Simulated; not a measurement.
# Br6Pb2InMg, PBE: a self-consistent calculation at fixed positions

Program: an electronic-structure code (development build), plane waves with its own PAW datasets. The cell is a known structure type with other elements put in, then strained and with its atoms displaced. It was generated, and needn't be a real material.

## Input

Lengths are in Å, energies in eV and positions fractional. Keys for the starting density, mixing and convergence are left out.

```yaml
crystal:
  lattice:
    - [0.133003, 4.917785, 4.794038]
    - [5.246854, -0.042215, 4.969256]
    - [5.242353, 5.088502, -0.037714]
  atoms:
    - { symbol: Br, position: [0.769185, 0.244049, 0.253501] }
    - { symbol: Br, position: [0.265825, 0.739403, 0.238045] }
    - { symbol: Br, position: [0.238851, 0.740539, 0.722923] }
    - { symbol: Br, position: [0.75076, 0.261839, 0.720866] }
    - { symbol: Br, position: [0.269663, 0.287567, 0.698939] }
    - { symbol: Br, position: [0.7402, 0.721415, 0.250667] }
    - { symbol: Pb, position: [0.258894, 0.259325, 0.239729] }
    - { symbol: Pb, position: [0.748921, 0.741245, 0.749665] }
    - { symbol: In, position: [0.514471, 0.492853, 0.500568] }
    - { symbol: Mg, position: [0.009039, 0.980181, 0.011853] }
kpoints:
  mp_grid: { grid: [3, 3, 3], shift: [0.5, 0.5, 0.0] }
magnetization:
  spin_polarized: false
scf:
  occupations: { method: fermi_dirac }
  lower_state_search: "off"
hamiltonian:
  pseudopotentials: { kind: paw }
  xc: pbe
basis:
  ecutwfc: 420
```

## Result

- Free energy: -48033.9311 eV per cell, -4803.3931 eV per atom (its zero depends on the PAW datasets)
- Energy extrapolated to zero smearing: -48033.8754 eV per cell
- Valence electrons: 93
- k-points at the start of the run: 14
- Spin: not polarised

Electrons near each atom are the smooth valence density's integral over a sphere (radii in Å: Br 1.40, Pb 1.40, In 1.40, Mg 1.40). The spheres may overlap, only waves up to 11 Å⁻¹ are summed, and the values aren't ionic charges.

| Atom | Electrons |
|---|---|
| Br 1 | 6.17 |
| Br 2 | 6.22 |
| Br 3 | 6.20 |
| Br 4 | 6.29 |
| Br 5 | 6.38 |
| Br 6 | 6.37 |
| Pb 7 | 11.82 |
| Pb 8 | 11.82 |
| In 9 | 12.34 |
| Mg 10 | 9.02 |

Long-wave Fourier components of the smooth valence density, as its integral over the cell times exp(-iG·r), in electrons:

| h k l | d, Å | Re | Im |
|---|---|---|---|
| 0 1 0 | 5.898 | -6.69 | 0.66 |
| 0 0 1 | 5.887 | -4.88 | -1.05 |
| 1 1 1 | 5.821 | -4.86 | 0.06 |
| 1 0 0 | 5.623 | -3.22 | 0.52 |
| 0 1 1 | 5.175 | 7.34 | 1.52 |
| 1 0 1 | 5.019 | 6.96 | -1.30 |
| 1 1 0 | 4.896 | 7.67 | 0.91 |
| 1 1 2 | 3.651 | 26.5 | -1.28 |
| 1 2 1 | 3.607 | 26.6 | -0.11 |
| 0 1 -1 | 3.583 | 26.4 | 3.45 |
| 1 -1 0 | 3.557 | 25.7 | -2.06 |
| 1 0 -1 | 3.508 | 25.9 | -0.81 |
| 2 1 1 | 3.431 | 25.2 | -2.09 |
| 1 2 2 | 3.130 | -1.25 | 0.44 |

This state isn't known to be the ground state.
